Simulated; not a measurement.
# NaS2Rb, r2SCAN: a self-consistent calculation at fixed positions

Program: an electronic-structure code (development build), plane waves with its own PAW datasets. The cell is a known structure type with other elements put in, then strained and with its atoms displaced. It was generated, and needn't be a real material.

## Input

Lengths are in Å, energies in eV and positions fractional. Keys for the starting density, mixing and convergence are left out.

```yaml
crystal:
  lattice:
    - [2.05842, 3.604506, -0.043228]
    - [-2.009634, 3.576339, -0.033281]
    - [-2.04437, 1.10068, 7.771521]
  atoms:
    - { symbol: Na, position: [0.417993, 0.072986, 0.465643] }
    - { symbol: S, position: [0.271471, 0.514535, 0.712536] }
    - { symbol: S, position: [0.850745, 0.418284, 0.311104] }
    - { symbol: Rb, position: [0.055248, 0.968071, 0.015854] }
kpoints:
  mp_grid: { grid: [5, 5, 3], shift: [0.0, 0.0, 0.5] }
magnetization:
  spin_polarized: false
scf:
  occupations: { method: fermi_dirac }
  lower_state_search: "off"
hamiltonian:
  pseudopotentials: { kind: paw }
  xc: r2scan
basis:
  ecutwfc: 500
```

## Result

- Free energy: -6579.1308 eV per cell, -1644.7827 eV per atom (its zero depends on the PAW datasets)
- Energy extrapolated to zero smearing: -6578.9987 eV per cell
- Valence electrons: 30
- k-points at the start of the run: 38
- Spin: not polarised

Electrons near each atom are the smooth valence density's integral over a sphere (radii in Å: Na 1.40, S 1.32, Rb 1.40). The spheres may overlap, only waves up to 11 Å⁻¹ are summed, and the values aren't ionic charges.

| Atom | Electrons |
|---|---|
| Na 1 | 8.53 |
| S 2 | 4.98 |
| S 3 | 5.16 |
| Rb 4 | 7.48 |

Long-wave Fourier components of the smooth valence density, as its integral over the cell times exp(-iG·r), in electrons:

| h k l | d, Å | Re | Im |
|---|---|---|---|
| 0 0 1 | 7.778 | -3.83 | -2.35 |
| 0 0 2 | 3.889 | 5.88 | 2.93 |
| 1 1 0 | 3.559 | -1.71 | -1.27 |
| 1 0 0 | 3.512 | 0.13 | -5.78 |
| 0 1 1 | 3.476 | -1.85 | 2.27 |
| 1 0 -1 | 3.419 | 5.32 | 2.83 |
| 1 1 1 | 3.411 | 5.44 | 2.24 |
| 0 1 0 | 3.375 | 5.05 | -3.42 |
| 1 1 -1 | 3.086 | 16.1 | -1.75 |
| 1 0 1 | 3.019 | 12.7 | 0.62 |
| 0 1 2 | 3.005 | 15.8 | 0.12 |
| 1 0 -2 | 2.850 | -1.05 | -1.56 |
| 0 1 -1 | 2.818 | 1.12 | 5.91 |
| 1 1 2 | 2.817 | 0.20 | -5.08 |

This state isn't known to be the ground state.
